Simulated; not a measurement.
# Ge2Zr2S2, r2SCAN: a self-consistent calculation at fixed positions

Program: an electronic-structure code (development build), plane waves with its own PAW datasets. The cell is a known structure type with other elements put in, at an estimated volume. It was generated, and needn't be a real material.

## Input

Lengths are in Å, energies in eV and positions fractional. Keys for the starting density, mixing and convergence are left out.

```yaml
crystal:
  lattice:
    - [3.644059, 0.0, 0.0]
    - [0.0, 3.644059, 0.0]
    - [0.0, 0.0, 8.137412]
  atoms:
    - { symbol: Ge, position: [0.0, 0.0, 0.0] }
    - { symbol: Ge, position: [0.5, 0.5, 0.0] }
    - { symbol: Zr, position: [0.0, 0.5, 0.268] }
    - { symbol: Zr, position: [0.5, 0.0, 0.732] }
    - { symbol: S, position: [0.0, 0.5, 0.618] }
    - { symbol: S, position: [0.5, 0.0, 0.382] }
kpoints:
  mp_grid: { grid: [5, 5, 3], shift: [0.5, 0.5, 0.5] }
magnetization:
  spin_polarized: false
scf:
  occupations: { method: gaussian, width: 0.0352 }
  lower_state_search: "off"
hamiltonian:
  pseudopotentials: { kind: paw }
  xc: r2scan
basis:
  ecutwfc: 500
```

## Result

- Free energy: -18815.2507 eV per cell, -3135.8751 eV per atom (its zero depends on the PAW datasets)
- Energy extrapolated to zero smearing: -18815.2507 eV per cell
- Valence electrons: 64
- k-points at the start of the run: 12
- Spin: not polarised

Electrons near each atom are the smooth valence density's integral over a sphere (radii in Å: Ge 1.40, Zr 1.40, S 1.32). The spheres may overlap, only waves up to 11 Å⁻¹ are summed, and the values aren't ionic charges.

| Atom | Electrons |
|---|---|
| Ge 1 | 13.31 |
| Ge 2 | 13.31 |
| Zr 3 | 9.92 |
| Zr 4 | 9.92 |
| S 5 | 5.43 |
| S 6 | 5.43 |

Long-wave Fourier components of the smooth valence density, as its integral over the cell times exp(-iG·r), in electrons:

| h k l | d, Å | Re | Im |
|---|---|---|---|
| 0 0 1 | 8.137 | 16.0 | 0.00 |
| 0 0 2 | 4.069 | 7.83 | 0.00 |
| 0 1 1 | 3.326 | 0.00 | 8.85 |
| 0 1 -1 | 3.326 | 0.00 | -8.85 |
| 1 0 1 | 3.326 | 0.00 | -8.85 |
| 1 0 -1 | 3.326 | 0.00 | 8.85 |
| 0 1 2 | 2.715 | 0.00 | 2.14 |
| 0 1 -2 | 2.715 | 0.00 | -2.14 |
| 1 0 2 | 2.715 | 0.00 | -2.14 |
| 1 0 -2 | 2.715 | 0.00 | 2.14 |
| 0 0 3 | 2.712 | 24.0 | 0.00 |
| 1 1 0 | 2.577 | 4.16 | 0.00 |
| 1 -1 0 | 2.577 | 4.16 | 0.00 |
| 1 1 1 | 2.457 | 20.6 | 0.00 |

This state isn't known to be the ground state.
